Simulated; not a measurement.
# Mg2K2Pb2Ir, r2SCAN with spin-orbit coupling: a self-consistent calculation at fixed positions

Program: an electronic-structure code (development build), plane waves with its own PAW datasets. The cell is a crystal's, with a point defect. It was generated, and needn't be a real material.

## Input

Lengths are in Å, energies in eV and positions fractional. Keys for the starting density, mixing and convergence are left out.

```yaml
crystal:
  lattice:
    - [5.158258, 0.004008, 0.094502]
    - [0.004008, 4.98846, 0.08901]
    - [0.161078, 0.151717, 8.951186]
  atoms:
    - { symbol: Mg, position: [0.037526, 0.997787, 0.991772] }
    - { symbol: Mg, position: [0.509325, 0.492393, 0.001225] }
    - { symbol: K, position: [0.47174, 0.008037, 0.638522] }
    - { symbol: K, position: [0.008654, 0.516153, 0.35221] }
    - { symbol: Pb, position: [0.487274, 0.013025, 0.192583] }
    - { symbol: Pb, position: [0.977032, 0.508957, 0.798749] }
    - { symbol: Ir, position: [0.553271, 0.484243, 0.756522], spin: 1, spin_axis: [0.01799, 0.01694, 0.99969] }
kpoints:
  mp_grid: { grid: [4, 4, 2], shift: [0.0, 0.0, 0.5] }
magnetization:
  noncollinear: true
  spin_orbit: true
scf:
  occupations: { method: fermi_dirac }
hamiltonian:
  pseudopotentials: { kind: paw_fr }
  xc: r2scan
basis:
  ecutwfc: 500
```

## Result

- Free energy: -42632.6468 eV per cell, -6090.3781 eV per atom (its zero depends on the PAW datasets)
- Energy extrapolated to zero smearing: -42632.5739 eV per cell
- Valence electrons: 83
- k-points at the start of the run: 32
- Spin: spinor wavefunctions, with every site's spin moment under 0.01 μB

Electrons near each atom are the smooth valence density's integral over a sphere (radii in Å: Mg 1.40, K 1.40, Pb 1.40, Ir 1.40). The spheres may overlap, only waves up to 11 Å⁻¹ are summed, and the values aren't ionic charges.

| Atom | Electrons |
|---|---|
| Mg 1 | 8.73 |
| Mg 2 | 9.32 |
| K 3 | 7.98 |
| K 4 | 7.80 |
| Pb 5 | 12.13 |
| Pb 6 | 12.49 |
| Ir 7 | 16.38 |

Long-wave Fourier components of the smooth valence density, as its integral over the cell times exp(-iG·r), in electrons:

| h k l | d, Å | Re | Im |
|---|---|---|---|
| 0 0 1 | 8.943 | 17.8 | 16.4 |
| 1 0 0 | 5.156 | -14.0 | 2.31 |
| 0 1 0 | 4.986 | -13.9 | -1.59 |
| 1 0 1 | 4.538 | -7.09 | -3.20 |
| 0 0 2 | 4.471 | -16.3 | 0.74 |
| 0 1 1 | 4.421 | 0.40 | -22.6 |
| 1 0 -1 | 4.398 | 4.81 | 2.89 |
| 0 1 -1 | 4.292 | -1.06 | 20.9 |
| 1 1 0 | 3.585 | -2.81 | -5.12 |
| 1 -1 0 | 3.583 | -3.39 | -12.4 |
| 1 0 2 | 3.440 | 7.27 | 15.9 |
| 0 1 2 | 3.388 | 10.7 | -20.4 |
| 1 1 1 | 3.387 | 21.2 | 9.22 |
| 1 -1 1 | 3.326 | 22.1 | 7.67 |

This state isn't known to be the ground state.
